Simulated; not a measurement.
# Eu2Se8K2O2, PBE: a self-consistent calculation at fixed positions

Program: an electronic-structure code (development build), plane waves with its own PAW datasets. The cell is a known structure type with other elements put in, then strained and with its atoms displaced. It was generated, and needn't be a real material.

## Input

Lengths are in Å, energies in eV and positions fractional. Keys for the starting density, mixing and convergence are left out.

```yaml
crystal:
  lattice:
    - [6.519447, 0.056364, -0.075682]
    - [0.05723, 6.717091, 0.15327]
    - [-2.710002, 0.16736, 7.994181]
  atoms:
    - { symbol: Eu, position: [0.71525, 0.236325, 0.559529] }
    - { symbol: Eu, position: [0.235982, 0.769911, 0.433801] }
    - { symbol: Se, position: [0.081457, 0.249, 0.860159] }
    - { symbol: Se, position: [0.901061, 0.774869, 0.157235] }
    - { symbol: Se, position: [0.098519, 0.249527, 0.436712] }
    - { symbol: Se, position: [0.905321, 0.780612, 0.545564] }
    - { symbol: Se, position: [0.493682, 0.000241, 0.267429] }
    - { symbol: Se, position: [0.511677, 0.483888, 0.741062] }
    - { symbol: Se, position: [0.502964, 0.02458, 0.73055] }
    - { symbol: Se, position: [0.523221, 0.488408, 0.259746] }
    - { symbol: K, position: [0.733495, 0.261748, 0.065416] }
    - { symbol: K, position: [0.243495, 0.758397, 0.93417] }
    - { symbol: O, position: [0.305888, 0.246366, 0.690358] }
    - { symbol: O, position: [0.726, 0.765845, 0.316039] }
kpoints:
  mp_grid: { grid: [3, 3, 3], shift: [0.5, 0.5, 0.0] }
magnetization:
  spin_polarized: false
scf:
  occupations: { method: fermi_dirac }
  lower_state_search: "off"
hamiltonian:
  pseudopotentials: { kind: paw }
  xc: pbe
basis:
  ecutwfc: 420
```

## Result

- Free energy: -65485.6636 eV per cell, -4677.5474 eV per atom (its zero depends on the PAW datasets)
- Energy extrapolated to zero smearing: -65484.8384 eV per cell
- Valence electrons: 192
- k-points at the start of the run: 14
- Spin: not polarised

Electrons near each atom are the smooth valence density's integral over a sphere (radii in Å: Eu 1.40, Se 1.40, K 1.40, O 0.95). The spheres may overlap, only waves up to 11 Å⁻¹ are summed, and the values aren't ionic charges.

| Atom | Electrons |
|---|---|
| Eu 1 | 14.77 |
| Eu 2 | 14.83 |
| Se 3 | 14.85 |
| Se 4 | 15.05 |
| Se 5 | 14.87 |
| Se 6 | 15.19 |
| Se 7 | 14.96 |
| Se 8 | 14.98 |
| Se 9 | 15.22 |
| Se 10 | 14.89 |
| K 11 | 7.92 |
| K 12 | 7.85 |
| O 13 | 5.54 |
| O 14 | 5.56 |

Long-wave Fourier components of the smooth valence density, as its integral over the cell times exp(-iG·r), in electrons:

| h k l | d, Å | Re | Im |
|---|---|---|---|
| 0 0 1 | 7.956 | -33.5 | -3.10 |
| 0 1 0 | 6.711 | 8.72 | -5.50 |
| 1 0 0 | 6.148 | -14.5 | 3.83 |
| 1 0 -1 | 5.908 | -12.4 | 3.11 |
| 0 1 1 | 5.253 | 24.0 | -2.56 |
| 0 1 -1 | 5.015 | -35.4 | 0.26 |
| 1 1 0 | 4.606 | 3.45 | 7.64 |
| 1 -1 0 | 4.463 | 4.10 | -10.7 |
| 1 -1 -1 | 4.444 | 9.24 | 6.93 |
| 1 1 -1 | 4.424 | -4.70 | -7.48 |
| 1 0 1 | 4.231 | 10.5 | -3.46 |
| 1 0 -2 | 4.002 | 18.5 | -9.86 |
| 0 0 2 | 3.978 | -19.2 | 3.84 |
| 1 1 1 | 3.657 | 3.37 | -4.57 |

This state isn't known to be the ground state.
